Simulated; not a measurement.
# In4S8Ta2, a composed functional: a self-consistent calculation at fixed positions

Program: an electronic-structure code (development build), plane waves with its own PAW datasets. The cell is a known structure type with other elements put in, then strained and with its atoms displaced. It was generated, and needn't be a real material.

## Input

Lengths are in Å, energies in eV and positions fractional. Keys for the starting density, mixing and convergence are left out.

```yaml
crystal:
  lattice:
    - [-2.0e-06, 5.39618, 5.396181]
    - [5.396165, -1.4e-05, 5.396193]
    - [5.39616, 5.396187, -9.0e-06]
  atoms:
    - { symbol: In, position: [0.597425, 0.667254, 0.600611] }
    - { symbol: In, position: [0.134282, 0.571677, 0.651227] }
    - { symbol: In, position: [0.633688, 0.619802, 0.132396] }
    - { symbol: In, position: [0.610269, 0.134497, 0.623369] }
    - { symbol: S, position: [0.397219, 0.365938, 0.38252] }
    - { symbol: S, position: [0.417895, 0.899411, 0.879435] }
    - { symbol: S, position: [0.42806, 0.403142, 0.823543] }
    - { symbol: S, position: [0.890318, 0.356795, 0.879033] }
    - { symbol: S, position: [0.893183, 0.380591, 0.390013] }
    - { symbol: S, position: [0.88051, 0.846979, 0.872681] }
    - { symbol: S, position: [0.385531, 0.876774, 0.352093] }
    - { symbol: S, position: [0.852415, 0.881936, 0.392149] }
    - { symbol: Ta, position: [0.02153, 0.004913, 0.978459] }
    - { symbol: Ta, position: [0.227758, 0.212353, 0.277003] }
kpoints:
  mp_grid: { grid: [3, 3, 3], shift: [0.0, 0.0, 0.0] }
magnetization:
  spin_polarized: false
scf:
  occupations: { method: fermi_dirac }
  lower_state_search: "off"
hamiltonian:
  pseudopotentials: { kind: paw }
  xc:
    exchange: { pbe: { weight: 1.0, kappa: 0.728, mu: 0.1243 } }
    correlation: pbe
basis:
  ecutwfc: 420
```

## Result

- Free energy: -48709.9199 eV per cell, -3479.2800 eV per atom (its zero depends on the PAW datasets)
- Energy extrapolated to zero smearing: -48709.7929 eV per cell
- Valence electrons: 126
- k-points at the start of the run: 14
- Spin: not polarised

Electrons near each atom are the smooth valence density's integral over a sphere (radii in Å: In 1.40, S 1.32, Ta 1.40). The spheres may overlap, only waves up to 11 Å⁻¹ are summed, and the values aren't ionic charges.

| Atom | Electrons |
|---|---|
| In 1 | 11.59 |
| In 2 | 11.48 |
| In 3 | 11.53 |
| In 4 | 11.62 |
| S 5 | 5.35 |
| S 6 | 5.46 |
| S 7 | 5.37 |
| S 8 | 5.52 |
| S 9 | 5.57 |
| S 10 | 5.32 |
| S 11 | 5.68 |
| S 12 | 5.29 |
| Ta 13 | 11.15 |
| Ta 14 | 11.48 |

Long-wave Fourier components of the smooth valence density, as its integral over the cell times exp(-iG·r), in electrons:

| h k l | d, Å | Re | Im |
|---|---|---|---|
| 0 1 0 | 6.231 | -2.98 | 2.93 |
| 0 0 1 | 6.231 | -8.54 | 7.19 |
| 1 0 0 | 6.231 | -7.57 | 4.10 |
| 1 1 1 | 6.231 | -8.41 | -6.78 |
| 1 1 0 | 5.396 | -5.24 | -5.96 |
| 1 0 1 | 5.396 | 6.83 | 0.85 |
| 0 1 1 | 5.396 | 2.75 | 0.53 |
| 0 1 -1 | 3.816 | 14.2 | 4.75 |
| 2 1 1 | 3.816 | 16.6 | 1.53 |
| 1 -1 0 | 3.816 | 16.0 | 3.84 |
| 1 2 1 | 3.816 | 14.1 | 2.47 |
| 1 0 -1 | 3.816 | 16.5 | 1.21 |
| 1 1 2 | 3.816 | 15.9 | -2.03 |
| 1 -1 1 | 3.254 | 9.63 | -22.9 |

This state isn't known to be the ground state.
